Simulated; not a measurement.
# NH2, PBE: a self-consistent calculation at fixed positions

Program: an electronic-structure code (development build), plane waves with its own PAW datasets. The system is an isolated atom, molecule or cluster in a periodic box.

## Input

Lengths are in Å, energies in eV and positions fractional. Keys for the starting density, mixing and convergence are left out.

```yaml
crystal:
  lattice:
    - [9.254201, 0.0, 0.0]
    - [0.0, 8.449766, 0.0]
    - [0.0, 0.0, 8.5189]
  atoms:
    - { symbol: "N", position: [0.520100441, 0.530487229, 0.529103281], spin: 1.0 }
    - { symbol: H, position: [0.575709325, 0.469512771, 0.446359654] }
    - { symbol: H, position: [0.424290675, 0.476204489, 0.553640346] }
kpoints:
  mp_grid: { grid: [1, 1, 1], shift: [0.0, 0.0, 0.0] }
magnetization:
  spin_polarized: true
scf:
  occupations: { method: gaussian, width: 0.0606 }
hamiltonian:
  pseudopotentials: { kind: paw }
  xc: pbe
basis:
  ecutwfc: 420
```

## Result

- Free energy: -414.0726 eV per cell, -138.0242 eV per atom (its zero depends on the PAW datasets)
- Energy extrapolated to zero smearing: -414.0726 eV per cell
- Valence electrons: 7
- k-points at the start of the run: 1
- Spin: collinear
- Total spin moment of the cell: about 1.0 μB

Electrons near each atom are the smooth valence density's integral over a sphere (radii in Å: N 1.02, H 0.66). The spheres may overlap, only waves up to 11 Å⁻¹ are summed, and the values aren't ionic charges. The spin moments are the program's own, from other spheres that don't overlap.

| Atom | Electrons | Spin moment, μB |
|---|---|---|
| N 1 | 4.97 | 0.24 |
| H 2 | 0.97 | -0.01 |
| H 3 | 0.96 | -0.01 |

Long-wave Fourier components of the smooth valence density, as its integral over the cell times exp(-iG·r), in electrons:

| h k l | d, Å | Re | Im |
|---|---|---|---|
| 1 0 0 | 9.254 | -6.46 | 0.67 |
| 0 0 1 | 8.519 | -6.43 | 0.95 |
| 0 1 0 | 8.450 | -6.44 | 0.77 |
| 1 0 1 | 6.268 | 6.02 | -1.51 |
| 1 0 -1 | 6.268 | 5.87 | 0.28 |
| 1 1 0 | 6.240 | 5.82 | -1.34 |
| 1 -1 0 | 6.240 | 6.09 | 0.13 |
| 0 1 1 | 5.999 | 5.70 | -1.58 |
| 0 1 -1 | 5.999 | 6.15 | 0.17 |
| 1 1 1 | 5.034 | -5.23 | 2.00 |
| 1 1 -1 | 5.034 | -5.50 | 0.48 |
| 1 -1 1 | 5.034 | -5.89 | 0.76 |
| 1 -1 -1 | 5.034 | -5.33 | -1.00 |
| 2 0 0 | 4.627 | 5.10 | -1.13 |

This state isn't known to be the ground state.
